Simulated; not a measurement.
# Zr2SCN, RPBE: a self-consistent calculation at fixed positions

Program: an electronic-structure code (development build), plane waves with its own PAW datasets. The cell is a crystal's, with a point defect. It was generated, and needn't be a real material.

## Input

Lengths are in Å, energies in eV and positions fractional. Keys for the starting density, mixing and convergence are left out.

```yaml
crystal:
  lattice:
    - [1.700543, 3.010825, -0.030205]
    - [-1.795842, 3.065846, -0.053786]
    - [0.041943, -0.08625, 6.371396]
  atoms:
    - { symbol: Zr, position: [0.647937, 0.791331, 0.267401] }
    - { symbol: Zr, position: [0.342947, 0.323179, 0.689776] }
    - { symbol: S, position: [0.989127, 0.931415, 0.009241] }
    - { symbol: C, position: [0.658913, 0.662701, 0.608277] }
    - { symbol: "N", position: [0.332082, 0.446026, 0.373567] }
kpoints:
  mp_grid: { grid: [6, 6, 3], shift: [0.0, 0.0, 0.0] }
magnetization:
  spin_polarized: false
scf:
  occupations: { method: fermi_dirac }
  lower_state_search: "off"
hamiltonian:
  pseudopotentials: { kind: paw }
  xc: rpbe
basis:
  ecutwfc: 420
```

## Result

- Free energy: -9927.0913 eV per cell, -1985.4183 eV per atom (its zero depends on the PAW datasets)
- Energy extrapolated to zero smearing: -9927.0597 eV per cell
- Valence electrons: 39
- k-points at the start of the run: 56
- Spin: not polarised

Electrons near each atom are the smooth valence density's integral over a sphere (radii in Å: Zr 1.40, S 1.32, C 1.06, N 1.02). The spheres may overlap, only waves up to 11 Å⁻¹ are summed, and the values aren't ionic charges.

| Atom | Electrons |
|---|---|
| Zr 1 | 10.62 |
| Zr 2 | 10.68 |
| S 3 | 5.68 |
| C 4 | 4.04 |
| N 5 | 5.06 |

Long-wave Fourier components of the smooth valence density, as its integral over the cell times exp(-iG·r), in electrons:

| h k l | d, Å | Re | Im |
|---|---|---|---|
| 0 0 1 | 6.369 | -5.85 | -1.93 |
| 0 0 2 | 3.185 | -7.40 | -2.40 |
| 0 1 0 | 3.071 | -3.25 | 2.64 |
| 1 1 0 | 3.036 | -6.75 | 5.53 |
| 1 0 0 | 2.989 | -7.21 | -0.92 |
| 0 1 -1 | 2.793 | -1.87 | 3.85 |
| 1 1 -1 | 2.770 | 6.62 | -2.34 |
| 0 1 1 | 2.740 | 13.4 | -0.82 |
| 1 1 1 | 2.712 | 1.39 | 0.24 |
| 1 0 -1 | 2.708 | 0.56 | 1.17 |
| 1 0 1 | 2.703 | 10.7 | 2.49 |
| 0 1 -2 | 2.238 | 2.42 | 0.05 |
| 1 1 -2 | 2.228 | 6.97 | -2.28 |
| 0 1 2 | 2.184 | 0.36 | -0.69 |

This state isn't known to be the ground state.
